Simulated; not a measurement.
# NaBr6YCs2, PBE: a self-consistent calculation at fixed positions

Program: an electronic-structure code (development build), plane waves with its own PAW datasets. The cell is strained, with displaced atoms. It was generated, and needn't be a real material.

## Input

Lengths are in Å, energies in eV and positions fractional. Keys for the starting density, mixing and convergence are left out.

```yaml
crystal:
  lattice:
    - [0.021592, 5.77954, 5.794081]
    - [5.669626, 0.092846, 5.722827]
    - [5.633906, 5.672566, 0.128566]
  atoms:
    - { symbol: Na, position: [0.513903, 0.477572, 0.499953] }
    - { symbol: Br, position: [0.739549, 0.228137, 0.253836] }
    - { symbol: Br, position: [0.238474, 0.760943, 0.271317] }
    - { symbol: Br, position: [0.209065, 0.751327, 0.754498] }
    - { symbol: Br, position: [0.767065, 0.22346, 0.761438] }
    - { symbol: Br, position: [0.207395, 0.236465, 0.778628] }
    - { symbol: Br, position: [0.765909, 0.77274, 0.227649] }
    - { symbol: "Y", position: [0.012261, 0.986613, 0.985871] }
    - { symbol: Cs, position: [0.242126, 0.272601, 0.246809] }
    - { symbol: Cs, position: [0.719793, 0.769471, 0.754225] }
kpoints:
  mp_grid: { grid: [3, 3, 3], shift: [0.0, 0.0, 0.0] }
magnetization:
  spin_polarized: false
scf:
  occupations: { method: fermi_dirac }
  lower_state_search: "off"
hamiltonian:
  pseudopotentials: { kind: paw }
  xc: pbe
basis:
  ecutwfc: 420
```

## Result

- Free energy: -33393.6702 eV per cell, -3339.3670 eV per atom (its zero depends on the PAW datasets)
- Energy extrapolated to zero smearing: -33393.6702 eV per cell
- Valence electrons: 80
- k-points at the start of the run: 14
- Spin: not polarised

Electrons near each atom are the smooth valence density's integral over a sphere (radii in Å: Na 1.40, Br 1.40, Y 1.40, Cs 1.40). The spheres may overlap, only waves up to 11 Å⁻¹ are summed, and the values aren't ionic charges.

| Atom | Electrons |
|---|---|
| Na 1 | 8.23 |
| Br 2 | 6.12 |
| Br 3 | 6.10 |
| Br 4 | 6.15 |
| Br 5 | 6.15 |
| Br 6 | 6.18 |
| Br 7 | 6.16 |
| Y 8 | 8.97 |
| Cs 9 | 6.67 |
| Cs 10 | 6.67 |

Long-wave Fourier components of the smooth valence density, as its integral over the cell times exp(-iG·r), in electrons:

| h k l | d, Å | Re | Im |
|---|---|---|---|
| 1 1 1 | 6.641 | 2.26 | 0.42 |
| 1 0 0 | 6.608 | 4.22 | 0.31 |
| 0 1 0 | 6.499 | 4.30 | -0.29 |
| 0 0 1 | 6.444 | 2.57 | 0.67 |
| 1 1 0 | 5.691 | 15.2 | 2.92 |
| 1 0 1 | 5.677 | 14.9 | 1.53 |
| 0 1 1 | 5.641 | 14.6 | 2.72 |
| 2 1 1 | 4.092 | 14.7 | 3.79 |
| 1 2 1 | 4.027 | 14.8 | -1.27 |
| 1 -1 0 | 4.007 | 14.4 | 0.28 |
| 1 1 2 | 3.996 | 14.8 | 1.66 |
| 1 0 -1 | 3.986 | 15.1 | -2.38 |
| 0 1 -1 | 3.950 | 14.8 | -0.66 |
| 2 2 1 | 3.471 | -6.06 | -0.47 |

This state isn't known to be the ground state.
